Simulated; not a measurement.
# C3Si6Nb7, a composed functional: a self-consistent calculation at fixed positions

Program: an electronic-structure code (development build), plane waves with its own PAW datasets. The cell is a known structure type with other elements put in, then strained and with its atoms displaced. It was generated, and needn't be a real material.

## Input

Lengths are in Å, energies in eV and positions fractional. Keys for the starting density, mixing and convergence are left out.

```yaml
crystal:
  lattice:
    - [3.437749, -0.01528, -0.022282]
    - [1.799712, -18.480151, -0.139052]
    - [0.023055, -0.025017, -3.610854]
  atoms:
    - { symbol: C, position: [0.09612, 0.86376, 0.019427] }
    - { symbol: C, position: [0.898577, 0.139539, 0.002876] }
    - { symbol: Si, position: [0.185455, 0.631784, 0.449594] }
    - { symbol: Si, position: [0.849542, 0.360861, 0.531712] }
    - { symbol: Nb, position: [0.60092, 0.869722, 0.524595] }
    - { symbol: Nb, position: [0.433194, 0.137687, 0.527408] }
    - { symbol: Si, position: [0.766295, 0.47126, 0.529694] }
    - { symbol: Si, position: [0.259, 0.523709, 0.538748] }
    - { symbol: Si, position: [0.661803, 0.694494, 0.524404] }
    - { symbol: Si, position: [0.428861, 0.313025, 0.513316] }
    - { symbol: Nb, position: [0.975083, 0.99722, 0.030458] }
    - { symbol: Nb, position: [0.72027, 0.582946, 0.009775] }
    - { symbol: Nb, position: [0.354306, 0.433336, 0.024146] }
    - { symbol: Nb, position: [0.125907, 0.738467, 0.003586] }
    - { symbol: Nb, position: [0.866957, 0.263938, 0.998108] }
    - { symbol: C, position: [0.440838, 0.996808, 0.513975] }
kpoints:
  mp_grid: { grid: [5, 1, 5], shift: [0.0, 0.0, 0.5] }
magnetization:
  spin_polarized: false
scf:
  occupations: { method: fermi_dirac }
  lower_state_search: "off"
hamiltonian:
  pseudopotentials: { kind: paw }
  xc: { exchange: r2scan, correlation: pbe }
basis:
  ecutwfc: 500
```

## Result

- Free energy: -36521.8157 eV per cell, -2282.6135 eV per atom (its zero depends on the PAW datasets)
- Energy extrapolated to zero smearing: -36521.6689 eV per cell
- Valence electrons: 127
- k-points at the start of the run: 13
- Spin: not polarised

Electrons near each atom are the smooth valence density's integral over a sphere (radii in Å: C 1.06, Si 1.40, Nb 1.40). The spheres may overlap, only waves up to 11 Å⁻¹ are summed, and the values aren't ionic charges.

| Atom | Electrons |
|---|---|
| C 1 | 3.60 |
| C 2 | 3.59 |
| Si 3 | 4.86 |
| Si 4 | 5.10 |
| Nb 5 | 10.95 |
| Nb 6 | 10.90 |
| Si 7 | 5.17 |
| Si 8 | 5.19 |
| Si 9 | 4.36 |
| Si 10 | 4.71 |
| Nb 11 | 10.90 |
| Nb 12 | 11.68 |
| Nb 13 | 11.83 |
| Nb 14 | 11.48 |
| Nb 15 | 11.56 |
| C 16 | 3.57 |

Long-wave Fourier components of the smooth valence density, as its integral over the cell times exp(-iG·r), in electrons:

| h k l | d, Å | Re | Im |
|---|---|---|---|
| 0 1 0 | 18.471 | -1.54 | 0.85 |
| 0 2 0 | 9.235 | 2.76 | 0.05 |
| 0 3 0 | 6.157 | -2.58 | 2.35 |
| 0 4 0 | 4.618 | 0.31 | 3.36 |
| 0 5 0 | 3.694 | 1.43 | -0.33 |
| 0 0 1 | 3.610 | 17.2 | 0.11 |
| 0 1 1 | 3.553 | -9.71 | 2.24 |
| 0 1 -1 | 3.534 | -11.7 | 0.18 |
| 1 1 0 | 3.425 | 6.10 | 2.88 |
| 1 0 0 | 3.420 | -0.03 | 3.97 |
| 0 2 1 | 3.378 | -0.84 | -3.06 |
| 0 2 -1 | 3.347 | -1.06 | 1.03 |
| 1 2 0 | 3.318 | -4.55 | -2.21 |
| 1 -1 0 | 3.303 | 1.30 | -2.47 |

This state isn't known to be the ground state.
